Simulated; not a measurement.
# S8SnMo6Pb, r2SCAN: a self-consistent calculation at fixed positions

Program: an electronic-structure code (development build), plane waves with its own PAW datasets. The cell is a crystal's, with a point defect. It was generated, and needn't be a real material.

## Input

Lengths are in Å, energies in eV and positions fractional. Keys for the starting density, mixing and convergence are left out.

```yaml
crystal:
  lattice:
    - [6.735611, 0.00011, -0.00014]
    - [0.035382, 6.735718, -0.000741]
    - [0.035133, 0.034348, 6.735627]
  atoms:
    - { symbol: S, position: [0.40576, 0.13979, 0.751777] }
    - { symbol: S, position: [0.71147, 0.385652, 0.112382] }
    - { symbol: S, position: [0.147134, 0.761471, 0.299] }
    - { symbol: S, position: [0.616283, 0.894144, 0.236358] }
    - { symbol: S, position: [0.219158, 0.639541, 0.850151] }
    - { symbol: S, position: [0.893517, 0.222985, 0.651587] }
    - { symbol: S, position: [0.218728, 0.212114, 0.234368] }
    - { symbol: S, position: [0.721916, 0.746302, 0.756338] }
    - { symbol: Sn, position: [0.025466, 0.008184, 0.006748] }
    - { symbol: Mo, position: [0.244637, 0.413805, 0.567599] }
    - { symbol: Mo, position: [0.530782, 0.218856, 0.428242] }
    - { symbol: Mo, position: [0.424409, 0.570611, 0.239412] }
    - { symbol: Mo, position: [0.751759, 0.577156, 0.426281] }
    - { symbol: Mo, position: [0.442878, 0.805753, 0.582628] }
    - { symbol: Mo, position: [0.593697, 0.380361, 0.763462] }
    - { symbol: Pb, position: [0.011775, 0.396644, 0.910395] }
kpoints:
  mp_grid: { grid: [3, 3, 3], shift: [0.5, 0.5, 0.5] }
magnetization:
  spin_polarized: false
scf:
  occupations: { method: fermi_dirac }
  lower_state_search: "off"
hamiltonian:
  pseudopotentials: { kind: paw }
  xc: r2scan
basis:
  ecutwfc: 500
```

## Result

- Free energy: -55011.1242 eV per cell, -3438.1953 eV per atom (its zero depends on the PAW datasets)
- Energy extrapolated to zero smearing: -55011.0440 eV per cell
- Valence electrons: 160
- k-points at the start of the run: 14
- Spin: not polarised

Electrons near each atom are the smooth valence density's integral over a sphere (radii in Å: S 1.32, Sn 1.40, Mo 1.40, Pb 1.40). The spheres may overlap, only waves up to 11 Å⁻¹ are summed, and the values aren't ionic charges.

| Atom | Electrons |
|---|---|
| S 1 | 5.94 |
| S 2 | 5.66 |
| S 3 | 5.42 |
| S 4 | 5.34 |
| S 5 | 5.67 |
| S 6 | 5.61 |
| S 7 | 5.48 |
| S 8 | 5.52 |
| Sn 9 | 12.19 |
| Mo 10 | 12.87 |
| Mo 11 | 12.91 |
| Mo 12 | 12.86 |
| Mo 13 | 12.63 |
| Mo 14 | 12.70 |
| Mo 15 | 13.23 |
| Pb 16 | 12.71 |

Long-wave Fourier components of the smooth valence density, as its integral over the cell times exp(-iG·r), in electrons:

| h k l | d, Å | Re | Im |
|---|---|---|---|
| 0 1 0 | 6.736 | -29.6 | -12.1 |
| 0 0 1 | 6.736 | -16.0 | 6.29 |
| 1 0 0 | 6.735 | -21.1 | -3.92 |
| 1 1 0 | 4.775 | 8.91 | -7.11 |
| 1 0 1 | 4.775 | 31.8 | 4.73 |
| 0 1 1 | 4.775 | 21.0 | -7.34 |
| 0 1 -1 | 4.751 | -0.54 | -0.82 |
| 1 0 -1 | 4.750 | 34.0 | -5.50 |
| 1 -1 0 | 4.750 | 7.59 | 1.50 |
| 1 1 1 | 3.909 | 14.8 | -11.4 |
| 1 1 -1 | 3.882 | 11.3 | 0.11 |
| 1 -1 1 | 3.882 | 0.55 | -5.98 |
| 1 -1 -1 | 3.882 | 6.67 | 12.6 |
| 0 2 0 | 3.368 | -0.69 | 9.79 |

This state isn't known to be the ground state.
